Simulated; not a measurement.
# Mn3ZnNCsTeCo5S2, r2SCAN: a self-consistent calculation at fixed positions

Program: an electronic-structure code (development build), plane waves with its own PAW datasets. The cell is a stack of two films. It was generated, and needn't be a real material.

## Input

Lengths are in Å, energies in eV and positions fractional. Keys for the starting density, mixing and convergence are left out.

```yaml
crystal:
  lattice:
    - [3.98083, 0.004015, -0.013288]
    - [-0.004015, -3.881799, -0.030572]
    - [-0.050308, 0.115748, 14.812661]
  atoms:
    - { symbol: Mn, position: [0.53965, 0.729089, 0.063771] }
    - { symbol: Mn, position: [0.031453, 0.726126, 0.194298] }
    - { symbol: Mn, position: [0.043276, 0.247555, 0.063006] }
    - { symbol: Zn, position: [0.545188, 0.225556, 0.190982] }
    - { symbol: "N", position: [0.03491, 0.748919, 0.068243] }
    - { symbol: Cs, position: [0.727465, 0.532593, 0.570189] }
    - { symbol: Te, position: [0.753227, 0.529619, 0.929762] }
    - { symbol: Co, position: [0.248421, 0.038467, 0.930775] }
    - { symbol: Co, position: [0.758075, 0.043303, 0.355773] }
    - { symbol: Co, position: [0.240957, 0.538045, 0.357559] }
    - { symbol: Co, position: [0.739228, 0.041982, 0.786301] }
    - { symbol: Co, position: [0.241554, 0.54022, 0.787294] }
    - { symbol: S, position: [0.242018, 0.041026, 0.443109] }
    - { symbol: S, position: [0.234732, 0.037023, 0.7043] }
kpoints:
  mp_grid: { grid: [5, 5, 2], shift: [0.5, 0.5, 0.0] }
magnetization:
  spin_polarized: false
scf:
  occupations: { method: fermi_dirac }
  lower_state_search: "off"
hamiltonian:
  pseudopotentials: { kind: paw }
  xc: r2scan
basis:
  ecutwfc: 500
```

## Result

- Free energy: -55566.3508 eV per cell, -3969.0251 eV per atom (its zero depends on the PAW datasets)
- Energy extrapolated to zero smearing: -55566.0254 eV per cell
- Valence electrons: 184
- k-points at the start of the run: 26
- Spin: not polarised

Electrons near each atom are the smooth valence density's integral over a sphere (radii in Å: Mn 1.40, Zn 1.40, N 1.02, Cs 1.40, Te 1.40, Co 1.39, S 1.32). The spheres may overlap, only waves up to 11 Å⁻¹ are summed, and the values aren't ionic charges.

| Atom | Electrons |
|---|---|
| Mn 1 | 15.17 |
| Mn 2 | 14.55 |
| Mn 3 | 15.18 |
| Zn 4 | 11.25 |
| N 5 | 5.12 |
| Cs 6 | 6.78 |
| Te 7 | 14.31 |
| Co 8 | 16.64 |
| Co 9 | 16.37 |
| Co 10 | 16.44 |
| Co 11 | 16.51 |
| Co 12 | 16.55 |
| S 13 | 5.44 |
| S 14 | 5.46 |

Long-wave Fourier components of the smooth valence density, as its integral over the cell times exp(-iG·r), in electrons:

| h k l | d, Å | Re | Im |
|---|---|---|---|
| 0 0 1 | 14.811 | 42.3 | -11.1 |
| 0 0 2 | 7.405 | -8.78 | 23.9 |
| 0 0 3 | 4.937 | 5.16 | -27.4 |
| 1 0 0 | 3.981 | 7.79 | -6.32 |
| 0 1 0 | 3.881 | 3.31 | 3.32 |
| 1 0 -1 | 3.851 | 2.20 | 2.12 |
| 1 0 1 | 3.838 | 5.07 | -8.06 |
| 0 1 -1 | 3.769 | -3.37 | 1.08 |
| 0 1 1 | 3.740 | 5.00 | 5.44 |
| 0 0 4 | 3.703 | -9.64 | -13.7 |
| 1 0 -2 | 3.516 | -5.34 | 1.16 |
| 1 0 2 | 3.496 | 5.15 | -2.51 |
| 0 1 -2 | 3.460 | -7.61 | -5.70 |
| 0 1 2 | 3.416 | 4.37 | 6.23 |

This state isn't known to be the ground state.
